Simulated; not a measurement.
# Ag4As6I2, PBE with spin-orbit coupling: a self-consistent calculation at fixed positions

Program: an electronic-structure code (development build), plane waves with its own PAW datasets. The cell is a known structure type with other elements put in, at an estimated volume. It was generated, and needn't be a real material.

## Input

Lengths are in Å, energies in eV and positions fractional. Keys for the starting density, mixing and convergence are left out.

```yaml
crystal:
  lattice:
    - [4.159177, 4.730102, 0.0]
    - [4.159177, -4.730102, 0.0]
    - [1.449105, 0.0, -7.706033]
  atoms:
    - { symbol: Ag, position: [0.3895, 0.1007, 0.71] }
    - { symbol: Ag, position: [0.8993, 0.6105, 0.79] }
    - { symbol: Ag, position: [0.6105, 0.8993, 0.29] }
    - { symbol: Ag, position: [0.1007, 0.3895, 0.21] }
    - { symbol: As, position: [0.1715, 0.0771, 0.0307] }
    - { symbol: As, position: [0.9229, 0.8285, 0.4693] }
    - { symbol: As, position: [0.8285, 0.9229, 0.9693] }
    - { symbol: As, position: [0.0771, 0.1715, 0.5307] }
    - { symbol: As, position: [0.7905, 0.2095, 0.75] }
    - { symbol: As, position: [0.2095, 0.7905, 0.25] }
    - { symbol: I, position: [0.3736, 0.6264, 0.75] }
    - { symbol: I, position: [0.6264, 0.3736, 0.25] }
kpoints:
  mp_grid: { grid: [3, 3, 3], shift: [0.0, 0.0, 0.0] }
magnetization:
  noncollinear: true
  spin_orbit: true
scf:
  occupations: { method: fermi_dirac }
hamiltonian:
  pseudopotentials: { kind: paw_fr }
  xc: pbe
basis:
  ecutwfc: 420
```

## Result

- Free energy: -74540.0117 eV per cell, -6211.6676 eV per atom (its zero depends on the PAW datasets)
- Energy extrapolated to zero smearing: -74539.8741 eV per cell
- Valence electrons: 200
- k-points at the start of the run: 10
- Spin: spinor wavefunctions, with every site's spin moment under 0.01 μB

Electrons near each atom are the smooth valence density's integral over a sphere (radii in Å: Ag 1.40, As 1.40, I 1.40). The spheres may overlap, only waves up to 11 Å⁻¹ are summed, and the values aren't ionic charges.

| Atom | Electrons |
|---|---|
| Ag 1 | 18.03 |
| Ag 2 | 18.03 |
| Ag 3 | 18.03 |
| Ag 4 | 18.03 |
| As 5 | 14.11 |
| As 6 | 14.11 |
| As 7 | 14.11 |
| As 8 | 14.11 |
| As 9 | 14.16 |
| As 10 | 14.16 |
| I 11 | 15.03 |
| I 12 | 15.03 |

Long-wave Fourier components of the smooth valence density, as its integral over the cell times exp(-iG·r), in electrons:

| h k l | d, Å | Re | Im |
|---|---|---|---|
| 0 1 0 | 6.186 | 23.7 | 0.00 |
| 1 0 0 | 6.186 | 23.7 | 0.00 |
| 0 1 1 | 5.191 | 2.97 | 0.00 |
| 1 0 1 | 5.191 | -2.97 | 0.00 |
| 1 -1 0 | 4.730 | 3.78 | 0.00 |
| 0 1 -1 | 4.525 | -7.72 | 0.00 |
| 1 0 -1 | 4.525 | 7.72 | 0.00 |
| 1 1 0 | 4.088 | -10.7 | 0.00 |
| 1 -1 1 | 4.031 | 14.8 | 0.00 |
| 1 -1 -1 | 4.031 | -14.8 | 0.00 |
| 0 0 2 | 3.853 | -56.0 | 0.00 |
| 0 1 2 | 3.497 | 9.46 | 0.00 |
| 1 0 2 | 3.497 | 9.46 | 0.00 |
| 1 1 2 | 3.105 | -12.6 | 0.00 |

This state isn't known to be the ground state.
